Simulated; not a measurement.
# TlS2Ge, PBEsol: a self-consistent calculation at fixed positions

Program: an electronic-structure code (development build), plane waves with its own PAW datasets. The cell is a known structure type with other elements put in, then strained and with its atoms displaced. It was generated, and needn't be a real material.

## Input

Lengths are in Å, energies in eV and positions fractional. Keys for the starting density, mixing and convergence are left out.

```yaml
crystal:
  lattice:
    - [3.679637, 0.047104, -0.000982]
    - [-1.799025, 3.242245, 0.01364]
    - [-1.828249, 1.0964, 7.69663]
  atoms:
    - { symbol: Tl, position: [0.143196, 0.815269, 0.480148] }
    - { symbol: S, position: [0.40431, 0.489819, 0.170957] }
    - { symbol: Ge, position: [0.929243, 0.881027, 0.019939] }
    - { symbol: S, position: [0.606021, 0.349709, 0.839471] }
kpoints:
  mp_grid: { grid: [6, 6, 3], shift: [0.5, 0.0, 0.5] }
magnetization:
  spin_polarized: false
scf:
  occupations: { method: gaussian, width: 0.2796 }
  lower_state_search: "off"
hamiltonian:
  pseudopotentials: { kind: paw }
  xc: pbesol
basis:
  ecutwfc: 420
```

## Result

- Free energy: -17319.5051 eV per cell, -4329.8763 eV per atom (its zero depends on the PAW datasets)
- Energy extrapolated to zero smearing: -17319.4657 eV per cell
- Valence electrons: 39
- k-points at the start of the run: 54
- Spin: not polarised

Electrons near each atom are the smooth valence density's integral over a sphere (radii in Å: Tl 1.40, S 1.32, Ge 1.40). The spheres may overlap, only waves up to 11 Å⁻¹ are summed, and the values aren't ionic charges.

| Atom | Electrons |
|---|---|
| Tl 1 | 11.14 |
| S 2 | 5.37 |
| Ge 3 | 13.01 |
| S 4 | 5.22 |

Long-wave Fourier components of the smooth valence density, as its integral over the cell times exp(-iG·r), in electrons:

| h k l | d, Å | Re | Im |
|---|---|---|---|
| 0 0 1 | 7.692 | 6.78 | -3.20 |
| 0 0 2 | 3.846 | 15.2 | -0.30 |
| 0 1 0 | 3.229 | 5.57 | 11.0 |
| 1 0 0 | 3.210 | 8.84 | -1.37 |
| 0 1 1 | 3.148 | 5.54 | -1.48 |
| 1 -1 -1 | 3.143 | 11.3 | 5.58 |
| 1 0 -1 | 3.117 | 5.09 | 11.3 |
| 1 -1 0 | 3.054 | 8.12 | -10.4 |
| 0 1 -1 | 2.832 | -0.66 | -0.46 |
| 1 0 1 | 2.829 | -0.09 | 7.77 |
| 1 -1 -2 | 2.784 | 0.89 | -3.14 |
| 0 1 2 | 2.676 | 11.9 | 11.7 |
| 1 0 -2 | 2.648 | 12.9 | 0.33 |
| 1 -1 1 | 2.608 | 13.4 | -0.30 |

This state isn't known to be the ground state.
